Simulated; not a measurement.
# Au2Rb2Se2, r2SCAN: a self-consistent calculation at fixed positions

Program: an electronic-structure code (development build), plane waves with its own PAW datasets. The cell is a known structure type with other elements put in, at an estimated volume, with no exact symmetry. It was generated, and needn't be a real material.

## Input

Lengths are in Å, energies in eV and positions fractional. Keys for the starting density, mixing and convergence are left out.

```yaml
crystal:
  lattice:
    - [3.53509534, 4.0590705, 0.00063939]
    - [3.46677763, -4.00346237, 0.0537833]
    - [-0.05411755, 0.043015, -6.84223748]
  atoms:
    - { symbol: Au, position: [0.004825, 0.99363, 0.993938] }
    - { symbol: Au, position: [0.980443, 0.001604, 0.494967] }
    - { symbol: Rb, position: [0.354072, 0.628878, 0.752953] }
    - { symbol: Rb, position: [0.629842, 0.368924, 0.234476] }
    - { symbol: Se, position: [0.815864, 0.208659, 0.757945] }
    - { symbol: Se, position: [0.19742, 0.797093, 0.236181] }
kpoints:
  mp_grid: { grid: [4, 4, 3], shift: [0.5, 0.0, 0.0] }
magnetization:
  spin_polarized: false
scf:
  occupations: { method: fermi_dirac, width: 0.0564 }
  lower_state_search: "off"
hamiltonian:
  pseudopotentials: { kind: paw }
  xc: r2scan
basis:
  ecutwfc: 500
```

## Result

- Free energy: -43844.0448 eV per cell, -7307.3408 eV per atom (its zero depends on the PAW datasets)
- Energy extrapolated to zero smearing: -43844.0448 eV per cell
- Valence electrons: 88
- k-points at the start of the run: 24
- Spin: not polarised

Electrons near each atom are the smooth valence density's integral over a sphere (radii in Å: Au 1.40, Rb 1.40, Se 1.40). The spheres may overlap, only waves up to 11 Å⁻¹ are summed, and the values aren't ionic charges.

| Atom | Electrons |
|---|---|
| Au 1 | 18.09 |
| Au 2 | 17.97 |
| Rb 3 | 7.46 |
| Rb 4 | 7.45 |
| Se 5 | 15.37 |
| Se 6 | 15.30 |

Long-wave Fourier components of the smooth valence density, as the integral over the cell of the density times exp(-iG·r), in electrons:

| h k l | d, Å | Re | Im |
|---|---|---|---|
| 0 0 1 | 6.841 | 2.89 | 0.17 |
| 1 0 0 | 5.330 | 33.8 | 0.62 |
| 0 1 0 | 5.243 | 30.8 | 0.28 |
| 1 0 -1 | 4.211 | 15.6 | -3.95 |
| 0 1 -1 | 4.203 | -16.5 | 1.27 |
| 1 0 1 | 4.197 | -15.0 | -0.86 |
| 0 1 1 | 4.121 | 16.4 | 0.43 |
| 1 -1 0 | 4.031 | 6.85 | 1.32 |
| 1 1 0 | 3.500 | 59.6 | 0.77 |
| 1 -1 1 | 3.493 | -25.3 | -3.33 |
| 1 -1 -1 | 3.453 | 22.5 | -3.28 |
| 0 0 2 | 3.421 | -7.16 | 0.20 |
| 1 1 -1 | 3.136 | 0.41 | -1.27 |
| 1 1 1 | 3.096 | 3.76 | -1.28 |

This state isn't known to be the ground state.
